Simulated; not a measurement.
# O10V4Na2, PBE +U: a self-consistent calculation at fixed positions

Program: an electronic-structure code (development build), plane waves with its own PAW datasets. The cell matches entry 1525676 of the Crystallography Open Database, at 1.019 times its volume per atom.

## Input

Lengths are in Å, energies in eV and positions fractional. Keys for the starting density, mixing and convergence are left out.

```yaml
crystal:
  lattice:
    - [11.37476069, 0.0, 0.0]
    - [0.0, 3.63387526, 0.0]
    - [0.0, 0.0, 4.78267276]
  atoms:
    - { symbol: O, position: [0.42595, 0.75, 0.50381] }
    - { symbol: O, position: [0.07405, 0.75, 0.50381] }
    - { symbol: O, position: [0.92595, 0.25, 0.49619] }
    - { symbol: O, position: [0.57405, 0.25, 0.49619] }
    - { symbol: O, position: [0.25, 0.25, 0.5111] }
    - { symbol: O, position: [0.75, 0.75, 0.4889] }
    - { symbol: V, position: [0.40212, 0.25, 0.39067], spin: 2.0 }
    - { symbol: V, position: [0.09788, 0.25, 0.39067], spin: -2.0 }
    - { symbol: V, position: [0.90212, 0.75, 0.60933], spin: 2.0 }
    - { symbol: V, position: [0.59788, 0.75, 0.60933], spin: -2.0 }
    - { symbol: Na, position: [0.25, 0.75, 0.85362] }
    - { symbol: Na, position: [0.75, 0.25, 0.14638] }
    - { symbol: O, position: [0.38565, 0.25, 0.0541] }
    - { symbol: O, position: [0.11435, 0.25, 0.0541] }
    - { symbol: O, position: [0.88565, 0.75, 0.9459] }
    - { symbol: O, position: [0.61435, 0.75, 0.9459] }
kpoints:
  mp_grid: { grid: [2, 5, 4], shift: [0.0, 0.0, 0.0] }
magnetization:
  spin_polarized: true
scf:
  occupations: { method: fermi_dirac }
hamiltonian:
  pseudopotentials: { kind: paw }
  xc: pbe
  hubbard:
    projectors: all-electron-ortho-atomic
    sites: [{ species: V, l: d, u_eff: 2.79 }]
basis:
  ecutwfc: 420
```

## Result

- Free energy: -20298.1572 eV per cell, -1268.6348 eV per atom (its zero depends on the PAW datasets)
- Energy extrapolated to zero smearing: -20298.1328 eV per cell
- Valence electrons: 130
- k-points at the start of the run: 18
- Spin: collinear
- Total spin moment of the cell: about -2.0 μB

Electrons near each atom are the smooth valence density's integral over a sphere (radii in Å: O 0.95, V 1.40, Na 1.40). The spheres may overlap, only waves up to 11 Å⁻¹ are summed, and the values aren't ionic charges. The spin moments are the program's own, from other spheres that don't overlap.

| Atom | Electrons | Spin moment, μB |
|---|---|---|
| O 1 | 5.77 | 0.02 |
| O 2 | 5.77 | 0.02 |
| O 3 | 5.77 | 0.02 |
| O 4 | 5.77 | 0.02 |
| O 5 | 5.75 | 0.13 |
| O 6 | 5.75 | 0.13 |
| V 7 | 14.01 | -0.43 |
| V 8 | 14.01 | -0.43 |
| V 9 | 14.01 | -0.43 |
| V 10 | 14.01 | -0.43 |
| Na 11 | 8.28 | 0.00 |
| Na 12 | 8.28 | 0.00 |
| O 13 | 5.71 | 0.06 |
| O 14 | 5.71 | 0.06 |
| O 15 | 5.71 | 0.06 |
| O 16 | 5.71 | 0.06 |

Long-wave Fourier components of the smooth valence density, as its integral over the cell times exp(-iG·r), in electrons:

| h k l | d, Å | Re | Im |
|---|---|---|---|
| 2 0 0 | 5.687 | 3.89 | 0.00 |
| 0 0 1 | 4.783 | -34.8 | 0.00 |
| 1 0 1 | 4.409 | -6.42 | 0.00 |
| 1 0 -1 | 4.409 | 6.42 | 0.00 |
| 2 0 1 | 3.660 | -17.5 | 0.00 |
| 2 0 -1 | 3.660 | -17.5 | 0.00 |
| 1 1 0 | 3.462 | -20.3 | 0.00 |
| 1 -1 0 | 3.462 | 20.3 | 0.00 |
| 3 0 1 | 2.971 | -35.7 | 0.00 |
| 3 0 -1 | 2.971 | 35.7 | 0.00 |
| 0 1 1 | 2.893 | -36.5 | 0.00 |
| 0 1 -1 | 2.893 | 36.5 | 0.00 |
| 4 0 0 | 2.844 | -24.2 | 0.00 |
| 1 1 1 | 2.804 | 11.9 | 0.00 |

This state isn't known to be the ground state.
